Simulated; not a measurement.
# C2OSnH4, r2SCAN: a self-consistent calculation at fixed positions

Program: an electronic-structure code (development build), plane waves with its own PAW datasets. The system is an isolated atom, molecule or cluster in a periodic box.

## Input

Lengths are in Å, energies in eV and positions fractional. Keys for the starting density, mixing and convergence are left out.

```yaml
crystal:
  lattice:
    - [11.974856, 0.0, 0.0]
    - [0.0, 11.858493, 0.0]
    - [0.0, 0.0, 9.29739]
  atoms:
    - { symbol: C, position: [0.622688824, 0.365129881, 0.503311907] }
    - { symbol: O, position: [0.62039424, 0.452412368, 0.60510531] }
    - { symbol: Sn, position: [0.485488357, 0.555295066, 0.55290443] }
    - { symbol: C, position: [0.375641933, 0.638752156, 0.508507348] }
    - { symbol: H, position: [0.550646585, 0.315835747, 0.50312424] }
    - { symbol: H, position: [0.693400072, 0.309608482, 0.52687575] }
    - { symbol: H, position: [0.636939661, 0.39672166, 0.39489469] }
    - { symbol: H, position: [0.306599928, 0.690391518, 0.480088738] }
kpoints:
  mp_grid: { grid: [1, 1, 1], shift: [0.0, 0.0, 0.0] }
magnetization:
  spin_polarized: false
scf:
  occupations: { method: gaussian, width: 0.1347 }
  lower_state_search: "off"
hamiltonian:
  pseudopotentials: { kind: paw }
  xc: r2scan
basis:
  ecutwfc: 500
```

## Result

- Free energy: -7166.4242 eV per cell, -895.8030 eV per atom (its zero depends on the PAW datasets)
- Energy extrapolated to zero smearing: -7166.4242 eV per cell
- Valence electrons: 32
- k-points at the start of the run: 1
- Spin: not polarised

Electrons near each atom are the smooth valence density's integral over a sphere (radii in Å: C 1.06, O 0.95, Sn 1.40, H 0.66). The spheres may overlap, only waves up to 11 Å⁻¹ are summed, and the values aren't ionic charges.

| Atom | Electrons |
|---|---|
| C 1 | 4.87 |
| O 2 | 5.77 |
| Sn 3 | 12.78 |
| C 4 | 4.12 |
| H 5 | 0.96 |
| H 6 | 0.88 |
| H 7 | 0.90 |
| H 8 | 0.85 |

Long-wave Fourier components of the smooth valence density, as its integral over the cell times exp(-iG·r), in electrons:

| h k l | d, Å | Re | Im |
|---|---|---|---|
| 1 0 0 | 11.975 | -25.3 | 3.69 |
| 0 1 0 | 11.858 | -25.1 | 1.57 |
| 0 0 1 | 9.297 | -28.0 | 7.63 |
| 1 1 0 | 8.426 | 28.4 | -5.41 |
| 1 -1 0 | 8.426 | 12.6 | -1.21 |
| 1 0 1 | 7.344 | 20.4 | -9.13 |
| 1 0 -1 | 7.344 | 24.0 | 3.73 |
| 0 1 1 | 7.317 | 21.3 | -8.55 |
| 0 1 -1 | 7.317 | 22.3 | 5.34 |
| 1 1 1 | 6.244 | -22.5 | 11.1 |
| 1 1 -1 | 6.244 | -27.4 | -2.28 |
| 1 -1 1 | 6.244 | -9.76 | 5.43 |
| 1 -1 -1 | 6.244 | -11.7 | -4.66 |
| 2 0 0 | 5.987 | 11.2 | -4.55 |

This state isn't known to be the ground state.
